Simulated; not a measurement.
# Al4P6, a composed functional: a self-consistent calculation at fixed positions

Program: an electronic-structure code (development build), plane waves with its own PAW datasets. The cell is a known structure type with other elements put in, at an estimated volume. It was generated, and needn't be a real material.

## Input

Lengths are in Å, energies in eV and positions fractional. Keys for the starting density, mixing and convergence are left out.

```yaml
crystal:
  lattice:
    - [-4.146655, 0.0, 3.924602]
    - [4.146655, 0.0, 3.924602]
    - [0.0, 6.237031, 3.924602]
  atoms:
    - { symbol: Al, position: [0.75, 0.25, 0.5] }
    - { symbol: Al, position: [0.25, 0.75, 0.5] }
    - { symbol: P, position: [0.1246, 0.1246, 0.1424] }
    - { symbol: P, position: [0.267, 0.267, 0.8576] }
    - { symbol: P, position: [0.8754, 0.8754, 0.8576] }
    - { symbol: P, position: [0.733, 0.733, 0.1424] }
    - { symbol: P, position: [0.8565, 0.8565, 0.287] }
    - { symbol: P, position: [0.1435, 0.1435, 0.713] }
    - { symbol: Al, position: [0.71227, 0.28773, 0.0] }
    - { symbol: Al, position: [0.28773, 0.71227, 0.0] }
kpoints:
  mp_grid: { grid: [2, 2, 2], shift: [0, 0, 0] }
magnetization:
  spin_polarized: false
scf:
  occupations: { method: fermi_dirac }
hamiltonian:
  pseudopotentials: { kind: paw }
  xc:
    exchange: pbe
    correlation: pbe
    exx: [{ coeff: 0.248, omega: 0.492 }, { coeff: 0.102 }]
basis:
  ecutwfc: 420
```

## Result

The hybrid ran on the mesh above. Its free energy and density were then corrected to a 4×4×3 mesh, by adding the change that a PBE run showed between the two meshes.

- Free energy: -6673.1704 eV per cell, -667.3170 eV per atom (its zero depends on the PAW datasets)
- Valence electrons: 42
- k-points at the start of the run: 5
- Spin: not polarised

Electrons near each atom are the smooth valence density's integral over a sphere (radii in Å: Al 1.40, P 1.39). The spheres may overlap, only waves up to 11 Å⁻¹ are summed, and the values aren't ionic charges.

| Atom | Electrons |
|---|---|
| Al 1 | 1.59 |
| Al 2 | 1.59 |
| P 3 | 5.88 |
| P 4 | 5.88 |
| P 5 | 5.88 |
| P 6 | 5.88 |
| P 7 | 5.85 |
| P 8 | 5.85 |
| Al 9 | 1.68 |
| Al 10 | 1.68 |

Long-wave Fourier components of the smooth valence density, as its integral over the cell times exp(-iG·r), in electrons:

| h k l | d, Å | Re | Im |
|---|---|---|---|
| 0 0 1 | 6.237 | 8.07 | 0.00 |
| 0 1 0 | 5.185 | 7.90 | 0.00 |
| 0 1 1 | 5.185 | 7.90 | 0.00 |
| 1 0 0 | 5.185 | 7.90 | 0.00 |
| 1 0 1 | 5.185 | 7.90 | 0.00 |
| 1 -1 0 | 4.147 | 13.4 | 0.00 |
| 1 1 1 | 3.925 | -2.96 | 0.00 |
| 1 -1 1 | 3.453 | 4.95 | 0.00 |
| 1 -1 -1 | 3.453 | 4.95 | 0.00 |
| 0 1 2 | 3.359 | -3.59 | 0.00 |
| 0 1 -1 | 3.359 | -3.59 | 0.00 |
| 1 0 2 | 3.359 | -3.59 | 0.00 |
| 1 0 -1 | 3.359 | -3.59 | 0.00 |
| 1 1 0 | 3.322 | -2.85 | 0.00 |

This state isn't known to be the ground state.
